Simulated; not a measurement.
# Na6O5Pb, r2SCAN: a self-consistent calculation at fixed positions

Program: an electronic-structure code (development build), plane waves with its own PAW datasets. The cell matches entry 1528145 of the Crystallography Open Database, at 1.035 times its volume per atom.

## Input

Lengths are in Å, energies in eV and positions fractional. Keys for the starting density, mixing and convergence are left out.

```yaml
crystal:
  lattice:
    - [-3.89823597, 3.89823597, 2.80468644]
    - [3.89823597, -3.89823597, 2.80468644]
    - [3.89823597, 3.89823597, -2.80468644]
  atoms:
    - { symbol: Na, position: [0.283, 0.283, 0.586] }
    - { symbol: Na, position: [0.283, 0.697, 0.0] }
    - { symbol: Na, position: [0.697, 0.697, 0.414] }
    - { symbol: Na, position: [0.697, 0.283, 0.0] }
    - { symbol: O, position: [0.0, 0.272, 0.272] }
    - { symbol: O, position: [0.272, 0.0, 0.272] }
    - { symbol: O, position: [0.0, 0.728, 0.728] }
    - { symbol: O, position: [0.728, 0.0, 0.728] }
    - { symbol: O, position: [0.45, 0.45, 0.0] }
    - { symbol: Na, position: [0.75, 0.25, 0.5] }
    - { symbol: Na, position: [0.25, 0.75, 0.5] }
    - { symbol: Pb, position: [0.06, 0.06, 0.0] }
kpoints:
  mp_grid: { grid: [4, 4, 3], shift: [0.0, 0.0, 0.0] }
magnetization:
  spin_polarized: false
scf:
  occupations: { method: gaussian, width: 0.0401 }
  lower_state_search: "off"
hamiltonian:
  pseudopotentials: { kind: paw }
  xc: r2scan
basis:
  ecutwfc: 500
```

## Result

- Free energy: -23698.9414 eV per cell, -1974.9118 eV per atom (its zero depends on the PAW datasets)
- Energy extrapolated to zero smearing: -23698.9414 eV per cell
- Valence electrons: 98
- k-points at the start of the run: 17
- Spin: not polarised

Electrons near each atom are the smooth valence density's integral over a sphere (radii in Å: Na 1.40, O 0.95, Pb 1.40). The spheres may overlap, only waves up to 11 Å⁻¹ are summed, and the values aren't ionic charges.

| Atom | Electrons |
|---|---|
| Na 1 | 8.44 |
| Na 2 | 8.44 |
| Na 3 | 8.44 |
| Na 4 | 8.44 |
| O 5 | 5.65 |
| O 6 | 5.65 |
| O 7 | 5.65 |
| O 8 | 5.65 |
| O 9 | 5.63 |
| Na 10 | 8.57 |
| Na 11 | 8.57 |
| Pb 12 | 12.17 |

Long-wave Fourier components of the smooth valence density, as the integral over the cell of the density times exp(-iG·r), in electrons:

| h k l | d, Å | Re | Im |
|---|---|---|---|
| 0 0 1 | 5.513 | 0.05 | 0.00 |
| 1 -1 0 | 5.513 | 0.05 | 0.00 |
| 0 1 0 | 4.553 | 5.59 | -5.96 |
| 0 1 -1 | 4.553 | 5.59 | -5.96 |
| 1 0 0 | 4.553 | 5.59 | -5.96 |
| 1 0 -1 | 4.553 | 5.59 | -5.96 |
| 1 -1 1 | 3.898 | 4.49 | 0.00 |
| 1 -1 -1 | 3.898 | 4.49 | 0.00 |
| 0 1 1 | 2.961 | -1.62 | -3.74 |
| 0 1 -2 | 2.961 | -1.62 | -3.74 |
| 1 0 1 | 2.961 | -1.62 | -3.74 |
| 1 0 -2 | 2.961 | -1.62 | -3.74 |
| 1 -2 0 | 2.961 | -1.62 | 3.74 |
| 1 -2 1 | 2.961 | -1.62 | 3.74 |

This state isn't known to be the ground state.
